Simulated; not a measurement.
# CF6Mg, PBE: a self-consistent calculation at fixed positions

Program: an electronic-structure code (development build), plane waves with its own PAW datasets. The cell is a known structure type with other elements put in, then strained and with its atoms displaced. It was generated, and needn't be a real material.

## Input

Lengths are in Å, energies in eV and positions fractional. Keys for the starting density, mixing and convergence are left out.

```yaml
crystal:
  lattice:
    - [4.986186, -0.03602, -0.010824]
    - [-2.524287, 4.308913, 0.009897]
    - [0.011481, -2.856142, 4.271628]
  atoms:
    - { symbol: C, position: [0.016928, 0.043014, 0.019056] }
    - { symbol: F, position: [0.206144, 0.861701, 0.741642] }
    - { symbol: F, position: [0.873801, 0.115054, 0.784963] }
    - { symbol: F, position: [0.647337, 0.473532, 0.751046] }
    - { symbol: F, position: [0.787983, 0.088549, 0.262169] }
    - { symbol: F, position: [0.183651, 0.922059, 0.293733] }
    - { symbol: F, position: [0.359222, 0.474382, 0.237101] }
    - { symbol: Mg, position: [0.455044, 0.932228, 0.475245] }
kpoints:
  mp_grid: { grid: [5, 5, 4], shift: [0.5, 0.5, 0.0] }
magnetization:
  spin_polarized: false
scf:
  occupations: { method: fermi_dirac }
  lower_state_search: "off"
hamiltonian:
  pseudopotentials: { kind: paw }
  xc: pbe
basis:
  ecutwfc: 420
```

## Result

- Free energy: -7018.1279 eV per cell, -877.2660 eV per atom (its zero depends on the PAW datasets)
- Energy extrapolated to zero smearing: -7018.1242 eV per cell
- Valence electrons: 56
- k-points at the start of the run: 51
- Spin: not polarised

Electrons near each atom are the smooth valence density's integral over a sphere (radii in Å: C 1.06, F 0.96, Mg 1.40). The spheres may overlap, only waves up to 11 Å⁻¹ are summed, and the values aren't ionic charges.

| Atom | Electrons |
|---|---|
| C 1 | 3.14 |
| F 2 | 6.63 |
| F 3 | 6.61 |
| F 4 | 6.58 |
| F 5 | 6.61 |
| F 6 | 6.73 |
| F 7 | 6.68 |
| Mg 8 | 11.40 |

Long-wave Fourier components of the smooth valence density, as its integral over the cell times exp(-iG·r), in electrons:

| h k l | d, Å | Re | Im |
|---|---|---|---|
| 0 0 1 | 4.275 | -5.97 | -1.39 |
| 1 -1 0 | 4.115 | -3.44 | 0.59 |
| 0 1 -1 | 4.066 | -5.71 | -2.06 |
| 1 0 0 | 4.060 | -2.82 | -3.55 |
| 1 -1 1 | 3.585 | 18.6 | 0.88 |
| 0 1 0 | 3.569 | 15.6 | 1.00 |
| 1 0 -1 | 3.567 | 16.5 | 0.90 |
| 1 -1 -1 | 2.584 | 1.57 | 2.99 |
| 0 1 -2 | 2.566 | 2.44 | -2.86 |
| 1 0 1 | 2.563 | 1.06 | 5.89 |
| 1 -2 1 | 2.497 | -3.66 | 0.43 |
| 2 -1 0 | 2.493 | -7.05 | 3.64 |
| 1 1 -1 | 2.466 | -2.94 | 1.18 |
| 0 1 1 | 2.203 | -6.00 | -6.46 |

This state isn't known to be the ground state.
